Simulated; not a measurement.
# O2NaTl, B3LYP: a self-consistent calculation at fixed positions

Program: an electronic-structure code (development build), plane waves with its own PAW datasets. The cell is strained, with displaced atoms. It was generated, and needn't be a real material.

## Input

Lengths are in Å, energies in eV and positions fractional. Keys for the starting density, mixing and convergence are left out.

```yaml
crystal:
  lattice:
    - [1.621215, 2.955187, -0.006503]
    - [-1.755582, 3.032764, -0.110275]
    - [0.215161, -2.106676, 5.565062]
  atoms:
    - { symbol: O, position: [0.160809, 0.326005, 0.70685] }
    - { symbol: O, position: [0.73549, 0.761616, 0.22662] }
    - { symbol: Na, position: [0.5088, 0.595997, 0.530095] }
    - { symbol: Tl, position: [0.972851, 0.093674, 0.019303] }
kpoints:
  mp_grid: { grid: [4, 4, 2], shift: [0, 0, 0] }
magnetization:
  spin_polarized: false
scf:
  occupations: { method: fermi_dirac, width: 0.0197 }
hamiltonian:
  pseudopotentials: { kind: paw }
  xc: b3lyp
basis:
  ecutwfc: 420
```

## Result

The hybrid ran on the mesh above. Its free energy and density were then corrected to a 6×6×3 mesh, by adding the change that a BLYP run showed between the two meshes.

- Free energy: -14085.8866 eV per cell, -3521.4716 eV per atom (its zero depends on the PAW datasets)
- Valence electrons: 34
- k-points at the start of the run: 20
- Spin: not polarised

Electrons near each atom are the smooth valence density's integral over a sphere (radii in Å: O 0.95, Na 1.40, Tl 1.40). The spheres may overlap, only waves up to 11 Å⁻¹ are summed, and the values aren't ionic charges.

| Atom | Electrons |
|---|---|
| O 1 | 5.54 |
| O 2 | 5.62 |
| Na 3 | 8.67 |
| Tl 4 | 11.21 |

Long-wave Fourier components of the smooth valence density, as the integral over the cell of the density times exp(-iG·r), in electrons:

| h k l | d, Å | Re | Im |
|---|---|---|---|
| 0 0 1 | 5.515 | 1.69 | 0.22 |
| 1 1 -1 | 2.962 | 0.84 | 1.01 |
| 0 1 0 | 2.908 | -1.60 | 0.55 |
| 0 1 -1 | 2.881 | 4.33 | -1.63 |
| 1 0 0 | 2.856 | 1.84 | 2.13 |
| 1 1 0 | 2.779 | 2.35 | -6.95 |
| 0 0 2 | 2.758 | 4.38 | -7.32 |
| 1 0 -1 | 2.694 | 4.02 | 1.65 |
| 1 1 -2 | 2.467 | 18.4 | -5.38 |
| 1 0 1 | 2.403 | 17.3 | 2.45 |
| 0 1 1 | 2.345 | 15.4 | -8.06 |
| 0 1 -2 | 2.304 | 0.69 | -1.83 |
| 1 1 1 | 2.178 | 0.75 | 2.08 |
| 1 0 -2 | 2.138 | -2.00 | 0.05 |

This state isn't known to be the ground state.
